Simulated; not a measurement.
# Nb4Sn10, r2SCAN: a self-consistent calculation at fixed positions

Program: an electronic-structure code (development build), plane waves with its own PAW datasets. The cell is a known structure type with other elements put in, at an estimated volume. It was generated, and needn't be a real material.

## Input

Lengths are in Å, energies in eV and positions fractional. Keys for the starting density, mixing and convergence are left out.

```yaml
crystal:
  lattice:
    - [9.938737, 0.0, 0.0]
    - [0.0, 9.938737, 0.0]
    - [0.0, 0.0, 2.984502]
  atoms:
    - { symbol: Nb, position: [0.3197, 0.8197, 0.5] }
    - { symbol: Nb, position: [0.1803, 0.3197, 0.5] }
    - { symbol: Nb, position: [0.6803, 0.1803, 0.5] }
    - { symbol: Nb, position: [0.8197, 0.6803, 0.5] }
    - { symbol: Sn, position: [0.29368, 0.5603, 0.0] }
    - { symbol: Sn, position: [0.4397, 0.29368, 0.0] }
    - { symbol: Sn, position: [0.70632, 0.4397, 0.0] }
    - { symbol: Sn, position: [0.5603, 0.70632, 0.0] }
    - { symbol: Sn, position: [0.79368, 0.9397, 0.0] }
    - { symbol: Sn, position: [0.9397, 0.20632, 0.0] }
    - { symbol: Sn, position: [0.20632, 0.0603, 0.0] }
    - { symbol: Sn, position: [0.0603, 0.79368, 0.0] }
    - { symbol: Sn, position: [0.5, 0.0, 0.0] }
    - { symbol: Sn, position: [0.0, 0.5, 0.0] }
kpoints:
  mp_grid: { grid: [2, 2, 6], shift: [0.0, 0.0, 0.0] }
magnetization:
  spin_polarized: false
scf:
  occupations: { method: fermi_dirac }
  lower_state_search: "off"
hamiltonian:
  pseudopotentials: { kind: paw }
  xc: r2scan
basis:
  ecutwfc: 500
```

## Result

- Free energy: -78638.3414 eV per cell, -5617.0244 eV per atom (its zero depends on the PAW datasets)
- Energy extrapolated to zero smearing: -78638.2119 eV per cell
- Valence electrons: 192
- k-points at the start of the run: 12
- Spin: not polarised

Electrons near each atom are the smooth valence density's integral over a sphere (radii in Å: Nb 1.40, Sn 1.40). The spheres may overlap, only waves up to 11 Å⁻¹ are summed, and the values aren't ionic charges.

| Atom | Electrons |
|---|---|
| Nb 1 | 11.38 |
| Nb 2 | 11.38 |
| Nb 3 | 11.38 |
| Nb 4 | 11.38 |
| Sn 5 | 12.38 |
| Sn 6 | 12.38 |
| Sn 7 | 12.38 |
| Sn 8 | 12.38 |
| Sn 9 | 12.38 |
| Sn 10 | 12.38 |
| Sn 11 | 12.38 |
| Sn 12 | 12.38 |
| Sn 13 | 12.49 |
| Sn 14 | 12.49 |

Long-wave Fourier components of the smooth valence density, as its integral over the cell times exp(-iG·r), in electrons:

| h k l | d, Å | Re | Im |
|---|---|---|---|
| 1 1 0 | 7.028 | -8.00 | 0.00 |
| 1 -1 0 | 7.028 | -8.00 | 0.00 |
| 0 2 0 | 4.969 | -9.04 | 0.00 |
| 2 0 0 | 4.969 | -9.04 | 0.00 |
| 1 2 0 | 4.445 | 6.43 | 0.00 |
| 1 -2 0 | 4.445 | -6.43 | 0.00 |
| 2 1 0 | 4.445 | -6.43 | 0.00 |
| 2 -1 0 | 4.445 | 6.43 | 0.00 |
| 2 2 0 | 3.514 | -14.2 | 0.00 |
| 2 -2 0 | 3.514 | -14.2 | 0.00 |
| 1 3 0 | 3.143 | -24.5 | 0.00 |
| 1 -3 0 | 3.143 | -24.5 | 0.00 |
| 3 1 0 | 3.143 | -24.5 | 0.00 |
| 3 -1 0 | 3.143 | -24.5 | 0.00 |

This state isn't known to be the ground state.
